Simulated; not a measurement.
# HoS2Rb, HSE06: a self-consistent calculation at fixed positions

Program: an electronic-structure code (development build), plane waves with its own PAW datasets. The cell is a known structure type with other elements put in, at an estimated volume. It was generated, and needn't be a real material.

## Input

Lengths are in Å, energies in eV and positions fractional. Keys for the starting density, mixing and convergence are left out.

```yaml
crystal:
  lattice:
    - [2.147814, 3.720122, 0.0]
    - [-2.147814, 3.720122, 0.0]
    - [0.0, -2.480078, 7.182957]
  atoms:
    - { symbol: Ho, position: [0.0, 0.0, 0.0], spin: 4.0 }
    - { symbol: S, position: [0.25749, 0.25749, 0.77247], spin: 0.0 }
    - { symbol: S, position: [0.74251, 0.74251, 0.22753], spin: 0.0 }
    - { symbol: Rb, position: [0.5, 0.5, 0.5], spin: 0.0 }
kpoints:
  mp_grid: { grid: [5, 5, 3], shift: [0, 0, 0] }
magnetization:
  spin_polarized: true
scf:
  occupations: { method: fermi_dirac }
hamiltonian:
  pseudopotentials: { kind: paw }
  xc: hse06
basis:
  ecutwfc: 420
```

## Result

- Free energy: -16402.0978 eV per cell, -4100.5244 eV per atom (its zero depends on the PAW datasets)
- Energy extrapolated to zero smearing: -16402.0978 eV per cell
- Valence electrons: 42
- k-points at the start of the run: 24
- Spin: collinear
- Total spin moment of the cell: about 4.0 μB

Electrons near each atom are the smooth valence density's integral over a sphere (radii in Å: Ho 1.40, S 1.32, Rb 1.40). The spheres may overlap, only waves up to 11 Å⁻¹ are summed, and the values aren't ionic charges. The spin moments are the program's own, from other spheres that don't overlap.

| Atom | Electrons | Spin moment, μB |
|---|---|---|
| Ho 1 | 18.44 | 4.01 |
| S 2 | 5.32 | -0.01 |
| S 3 | 5.32 | -0.01 |
| Rb 4 | 7.52 | 0.00 |

Long-wave Fourier components of the smooth valence density, as its integral over the cell times exp(-iG·r), in electrons:

| h k l | d, Å | Re | Im |
|---|---|---|---|
| 0 0 1 | 7.183 | 12.7 | 0.00 |
| 0 1 0 | 3.666 | 9.37 | 0.00 |
| 1 0 0 | 3.666 | 9.37 | 0.00 |
| 1 1 -1 | 3.666 | 9.37 | 0.00 |
| 0 0 2 | 3.591 | 13.2 | 0.00 |
| 0 1 -1 | 3.516 | 12.8 | 0.00 |
| 1 0 -1 | 3.516 | 12.8 | 0.00 |
| 1 1 0 | 3.516 | 12.8 | 0.00 |
| 0 1 1 | 3.061 | 23.3 | 0.00 |
| 1 0 1 | 3.061 | 23.3 | 0.00 |
| 1 1 -2 | 3.061 | 23.3 | 0.00 |
| 0 1 -2 | 2.816 | 7.78 | 0.00 |
| 1 0 -2 | 2.816 | 7.78 | 0.00 |
| 1 1 1 | 2.816 | 7.78 | 0.00 |

This state isn't known to be the ground state. A hybrid can settle in a wrong state on a partly filled d or f shell, so these values are doubtful.
